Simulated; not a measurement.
# RbHgF3, PBE: a self-consistent calculation at fixed positions

Program: an electronic-structure code (development build), plane waves with its own PAW datasets. The cell is a known structure type with other elements put in, at an estimated volume. It was generated, and needn't be a real material.

## Input

Lengths are in Å, energies in eV and positions fractional. Keys for the starting density, mixing and convergence are left out.

```yaml
crystal:
  lattice:
    - [4.605227, 0.0, 0.0]
    - [0.0, 4.605227, 0.0]
    - [0.0, 0.0, 4.605227]
  atoms:
    - { symbol: Rb, position: [0.0, 0.0, 0.0] }
    - { symbol: Hg, position: [0.5, 0.5, 0.5] }
    - { symbol: F, position: [0.0, 0.5, 0.5] }
    - { symbol: F, position: [0.5, 0.0, 0.5] }
    - { symbol: F, position: [0.5, 0.5, 0.0] }
kpoints:
  mp_grid: { grid: [4, 4, 4], shift: [0.5, 0.5, 0.5] }
magnetization:
  spin_polarized: false
scf:
  occupations: { method: gaussian, width: 0.0788 }
  lower_state_search: "off"
hamiltonian:
  pseudopotentials: { kind: paw }
  xc: pbe
basis:
  ecutwfc: 420
```

## Result

- Free energy: -19507.3697 eV per cell, -3901.4739 eV per atom (its zero depends on the PAW datasets)
- Energy extrapolated to zero smearing: -19507.3697 eV per cell
- Valence electrons: 50
- k-points at the start of the run: 4
- Spin: not polarised

Electrons near each atom are the smooth valence density's integral over a sphere (radii in Å: Rb 1.40, Hg 1.40, F 0.96). The spheres may overlap, only waves up to 11 Å⁻¹ are summed, and the values aren't ionic charges.

| Atom | Electrons |
|---|---|
| Rb 1 | 7.43 |
| Hg 2 | 18.38 |
| F 3 | 6.65 |
| F 4 | 6.65 |
| F 5 | 6.65 |

Long-wave Fourier components of the smooth valence density, as its integral over the cell times exp(-iG·r), in electrons:

| h k l | d, Å | Re | Im |
|---|---|---|---|
| 0 0 1 | 4.605 | -16.2 | 0.00 |
| 0 1 0 | 4.605 | -16.2 | 0.00 |
| 1 0 0 | 4.605 | -16.2 | 0.00 |
| 0 1 1 | 3.256 | 12.1 | 0.00 |
| 0 1 -1 | 3.256 | 12.1 | 0.00 |
| 1 0 1 | 3.256 | 12.1 | 0.00 |
| 1 0 -1 | 3.256 | 12.1 | 0.00 |
| 1 1 0 | 3.256 | 12.1 | 0.00 |
| 1 -1 0 | 3.256 | 12.1 | 0.00 |
| 1 1 1 | 2.659 | 7.62 | 0.00 |
| 1 1 -1 | 2.659 | 7.62 | 0.00 |
| 1 -1 1 | 2.659 | 7.62 | 0.00 |
| 1 -1 -1 | 2.659 | 7.62 | 0.00 |
| 0 0 2 | 2.303 | 26.0 | 0.00 |

This state isn't known to be the ground state.
